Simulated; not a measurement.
# Cd2C2O6, PBEsol: a self-consistent calculation at fixed positions

Program: an electronic-structure code (development build), plane waves with its own PAW datasets. The cell is a known structure type with other elements put in, at an estimated volume, with no exact symmetry. It was generated, and needn't be a real material.

## Input

Lengths are in Å, energies in eV and positions fractional. Keys for the starting density, mixing and convergence are left out.

```yaml
crystal:
  lattice:
    - [5.04780736, -0.02769835, 0.01681997]
    - [-2.54789082, 4.41367554, -0.11006514]
    - [-2.51379407, 1.35410664, 5.29469502]
  atoms:
    - { symbol: Cd, position: [0.002669, 0.993702, 0.008483] }
    - { symbol: Cd, position: [0.507014, 0.512701, 0.502507] }
    - { symbol: C, position: [0.247884, 0.750661, 0.746155] }
    - { symbol: C, position: [0.745148, 0.249175, 0.243935] }
    - { symbol: O, position: [0.512198, 0.734293, 0.748114] }
    - { symbol: O, position: [0.27103, 0.037139, 0.755468] }
    - { symbol: O, position: [0.96092, 0.469129, 0.74175] }
    - { symbol: O, position: [0.481862, 0.234167, 0.258745] }
    - { symbol: O, position: [0.746437, 0.995549, 0.239525] }
    - { symbol: O, position: [0.032011, 0.529034, 0.25287] }
kpoints:
  mp_grid: { grid: [4, 4, 4], shift: [0.0, 0.0, 0.5] }
magnetization:
  spin_polarized: false
scf:
  occupations: { method: cold, width: 0.183 }
  lower_state_search: "off"
hamiltonian:
  pseudopotentials: { kind: paw }
  xc: pbesol
basis:
  ecutwfc: 420
```

## Result

- Free energy: -20223.5927 eV per cell, -2022.3593 eV per atom (its zero depends on the PAW datasets)
- Energy extrapolated to zero smearing: -20223.5927 eV per cell
- Valence electrons: 84
- k-points at the start of the run: 32
- Spin: not polarised

Electrons near each atom are the smooth valence density's integral over a sphere (radii in Å: Cd 1.40, C 1.06, O 0.95). The spheres may overlap, only waves up to 11 Å⁻¹ are summed, and the values aren't ionic charges.

| Atom | Electrons |
|---|---|
| Cd 1 | 18.65 |
| Cd 2 | 18.72 |
| C 3 | 4.69 |
| C 4 | 5.23 |
| O 5 | 5.81 |
| O 6 | 5.72 |
| O 7 | 5.71 |
| O 8 | 5.86 |
| O 9 | 5.89 |
| O 10 | 5.74 |

Long-wave Fourier components of the smooth valence density, as its integral over the cell times exp(-iG·r), in electrons:

| h k l | d, Å | Re | Im |
|---|---|---|---|
| 0 0 1 | 5.333 | -0.18 | -0.65 |
| 0 1 0 | 4.290 | 0.08 | 0.78 |
| 1 -1 -1 | 4.210 | -0.05 | -1.82 |
| 1 0 0 | 4.186 | -1.01 | 0.50 |
| 1 -1 0 | 3.902 | 17.2 | -0.65 |
| 1 0 -1 | 3.855 | 18.9 | 0.94 |
| 0 1 1 | 3.779 | 19.6 | -2.67 |
| 0 1 -1 | 3.030 | 37.7 | 1.44 |
| 1 0 1 | 2.921 | 36.0 | -1.93 |
| 1 -1 -2 | 2.917 | 36.1 | 1.26 |
| 0 0 2 | 2.666 | -3.11 | -2.11 |
| 1 -1 1 | 2.624 | 0.48 | -0.21 |
| 1 0 -2 | 2.601 | -0.23 | 1.81 |
| 1 -2 -1 | 2.546 | 16.8 | 0.16 |

This state isn't known to be the ground state.
